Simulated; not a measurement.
# Sr2Rh4, a composed functional: a self-consistent calculation at fixed positions

Program: an electronic-structure code (development build), plane waves with its own PAW datasets. The cell is a known structure type with other elements put in, at an estimated volume. It was generated, and needn't be a real material.

## Input

Lengths are in Å, energies in eV and positions fractional. Keys for the starting density, mixing and convergence are left out.

```yaml
crystal:
  lattice:
    - [-2.253441, 3.590642, 3.947836]
    - [4.506881, 0.0, 0.0]
    - [2.253441, 3.590642, -3.947836]
  atoms:
    - { symbol: Sr, position: [0.8, 0.55, 0.7] }
    - { symbol: Sr, position: [0.2, 0.45, 0.3] }
    - { symbol: Rh, position: [0.22, 0.16, 0.9] }
    - { symbol: Rh, position: [0.6, 0.16, 0.28] }
    - { symbol: Rh, position: [0.78, 0.84, 0.1] }
    - { symbol: Rh, position: [0.4, 0.84, 0.72] }
kpoints:
  mp_grid: { grid: [4, 5, 4], shift: [0.5, 0.5, 0.5] }
magnetization:
  spin_polarized: false
scf:
  occupations: { method: fermi_dirac }
  lower_state_search: "off"
hamiltonian:
  pseudopotentials: { kind: paw }
  xc: { exchange: r2scan, correlation: pbesol }
basis:
  ecutwfc: 500
```

## Result

- Free energy: -32816.5066 eV per cell, -5469.4178 eV per atom (its zero depends on the PAW datasets)
- Energy extrapolated to zero smearing: -32816.3407 eV per cell
- Valence electrons: 88
- k-points at the start of the run: 26
- Spin: not polarised

Electrons near each atom are the smooth valence density's integral over a sphere (radii in Å: Sr 1.40, Rh 1.40). The spheres may overlap, only waves up to 11 Å⁻¹ are summed, and the values aren't ionic charges.

| Atom | Electrons |
|---|---|
| Sr 1 | 8.13 |
| Sr 2 | 8.13 |
| Rh 3 | 16.20 |
| Rh 4 | 16.20 |
| Rh 5 | 16.20 |
| Rh 6 | 16.20 |

Long-wave Fourier components of the smooth valence density, as the integral over the cell of the density times exp(-iG·r), in electrons:

| h k l | d, Å | Re | Im |
|---|---|---|---|
| 0 0 1 | 5.313 | 13.5 | 0.00 |
| 1 0 0 | 5.313 | -13.5 | 0.00 |
| 1 0 -1 | 3.948 | -12.1 | 0.00 |
| 0 1 0 | 3.914 | 16.1 | 0.00 |
| 1 -1 -1 | 3.914 | 16.1 | 0.00 |
| 1 0 1 | 3.591 | 24.5 | 0.00 |
| 0 1 -1 | 2.744 | 18.1 | 0.00 |
| 1 1 0 | 2.744 | -18.1 | 0.00 |
| 1 -1 -2 | 2.744 | 18.1 | 0.00 |
| 2 -1 -1 | 2.744 | -18.1 | 0.00 |
| 0 0 2 | 2.656 | -18.4 | 0.00 |
| 2 0 0 | 2.656 | -18.4 | 0.00 |
| 0 1 2 | 2.646 | 22.4 | 0.00 |
| 1 1 1 | 2.646 | 22.4 | 0.00 |

This state isn't known to be the ground state.
